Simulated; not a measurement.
# PrPb, PBE: a self-consistent calculation at fixed positions

Program: an electronic-structure code (development build), plane waves with its own PAW datasets. The cell is a known structure type with other elements put in, then strained and with its atoms displaced. It was generated, and needn't be a real material.

## Input

Lengths are in Å, energies in eV and positions fractional. Keys for the starting density, mixing and convergence are left out.

```yaml
crystal:
  lattice:
    - [3.873417, -0.04528, -0.018172]
    - [-0.04528, 3.989225, 0.07353]
    - [-0.018172, 0.07353, 4.098962]
  atoms:
    - { symbol: Pr, position: [0.501145, 0.553885, 0.38778] }
    - { symbol: Pb, position: [0.952103, 0.91811, 0.980476] }
kpoints:
  mp_grid: { grid: [5, 5, 5], shift: [0.5, 0.0, 0.5] }
magnetization:
  spin_polarized: false
scf:
  occupations: { method: fermi_dirac }
  lower_state_search: "off"
hamiltonian:
  pseudopotentials: { kind: paw }
  xc: pbe
basis:
  ecutwfc: 420
```

## Result

- Free energy: -18840.5736 eV per cell, -9420.2868 eV per atom (its zero depends on the PAW datasets)
- Energy extrapolated to zero smearing: -18840.3469 eV per cell
- Valence electrons: 27
- k-points at the start of the run: 63
- Spin: not polarised

Electrons near each atom are the smooth valence density's integral over a sphere (radii in Å: Pr 1.40, Pb 1.40). The spheres may overlap, only waves up to 11 Å⁻¹ are summed, and the values aren't ionic charges.

| Atom | Electrons |
|---|---|
| Pr 1 | 10.49 |
| Pb 2 | 12.21 |

Long-wave Fourier components of the smooth valence density, as its integral over the cell times exp(-iG·r), in electrons:

| h k l | d, Å | Re | Im |
|---|---|---|---|
| 0 0 1 | 4.097 | 3.71 | -4.00 |
| 0 1 0 | 3.986 | 1.09 | 7.39 |
| 1 0 0 | 3.873 | 1.49 | 2.88 |
| 0 1 1 | 2.910 | 10.9 | 6.24 |
| 1 0 -1 | 2.826 | 10.7 | -2.09 |
| 1 -1 0 | 2.810 | 11.6 | 0.18 |
| 0 1 -1 | 2.807 | 8.89 | -1.74 |
| 1 0 1 | 2.802 | 10.2 | 6.08 |
| 1 1 0 | 2.747 | 9.19 | 3.24 |
| 1 -1 -1 | 2.352 | 1.69 | -0.44 |
| 1 1 1 | 2.302 | -0.23 | 3.01 |
| 1 -1 1 | 2.284 | 3.36 | -3.51 |
| 1 1 -1 | 2.262 | 2.15 | 6.27 |
| 0 0 2 | 2.048 | 4.61 | 3.66 |

This state isn't known to be the ground state.
